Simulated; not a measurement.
# MgCl2O2H4, HSE06: a self-consistent calculation at fixed positions

Program: an electronic-structure code (development build), plane waves with its own PAW datasets. The cell is strained, with displaced atoms. It was generated, and needn't be a real material.

## Input

Lengths are in Å, energies in eV and positions fractional. Keys for the starting density, mixing and convergence are left out.

```yaml
crystal:
  lattice:
    - [3.706407, 4.228174, 0.017979]
    - [3.748118, -4.264221, 0.021506]
    - [0.554059, -0.001286, -3.553231]
  atoms:
    - { symbol: Mg, position: [0.007178, 0.99909, 0.000629] }
    - { symbol: Cl, position: [0.245492, 0.244272, 0.429145] }
    - { symbol: Cl, position: [0.755173, 0.755699, 0.561705] }
    - { symbol: O, position: [0.232625, 0.760266, 0.993819] }
    - { symbol: O, position: [0.767215, 0.240709, 0.000139] }
    - { symbol: H, position: [0.389676, 0.76826, 0.85454] }
    - { symbol: H, position: [0.22833, 0.604586, 0.148496] }
    - { symbol: H, position: [0.603207, 0.224387, 0.14824] }
    - { symbol: H, position: [0.770692, 0.389599, 0.851792] }
kpoints:
  mp_grid: { grid: [2, 2, 4], shift: [0, 0, 0] }
magnetization:
  spin_polarized: false
scf:
  occupations: { method: fermi_dirac, width: 0.0267 }
hamiltonian:
  pseudopotentials: { kind: paw }
  xc: hse06
basis:
  ecutwfc: 420
```

## Result

The hybrid ran on the mesh above. Its free energy and density were then corrected to a 3×3×5 mesh, by adding the change that a PBE run showed between the two meshes.

- Free energy: -5289.7848 eV per cell, -587.7539 eV per atom (its zero depends on the PAW datasets)
- Valence electrons: 40
- k-points at the start of the run: 12
- Spin: not polarised

Electrons near each atom are the smooth valence density's integral over a sphere (radii in Å: Mg 1.40, Cl 1.28, O 0.95, H 0.66). The spheres may overlap, only waves up to 11 Å⁻¹ are summed, and the values aren't ionic charges.

| Atom | Electrons |
|---|---|
| Mg 1 | 9.24 |
| Cl 2 | 6.29 |
| Cl 3 | 6.28 |
| O 4 | 6.05 |
| O 5 | 6.04 |
| H 6 | 1.05 |
| H 7 | 0.98 |
| H 8 | 0.95 |
| H 9 | 1.09 |

Long-wave Fourier components of the smooth valence density, as its integral over the cell times exp(-iG·r), in electrons:

| h k l | d, Å | Re | Im |
|---|---|---|---|
| 0 1 0 | 5.594 | 8.78 | 0.04 |
| 1 0 0 | 5.540 | 9.21 | -0.38 |
| 1 -1 0 | 4.246 | 5.71 | -0.46 |
| 1 1 0 | 3.686 | 9.89 | -0.27 |
| 0 0 1 | 3.556 | 10.8 | -0.08 |
| 0 1 1 | 3.167 | 3.56 | -0.09 |
| 1 0 1 | 3.158 | 4.39 | -0.43 |
| 0 1 -1 | 2.859 | 9.99 | -0.01 |
| 1 0 -1 | 2.851 | 10.1 | -0.40 |
| 0 2 0 | 2.797 | -8.86 | 0.10 |
| 1 1 1 | 2.774 | 22.6 | 0.04 |
| 2 0 0 | 2.770 | -8.60 | -0.60 |
| 1 -1 1 | 2.727 | -7.99 | -0.72 |
| 1 -1 -1 | 2.725 | -8.00 | 0.00 |

This state isn't known to be the ground state.
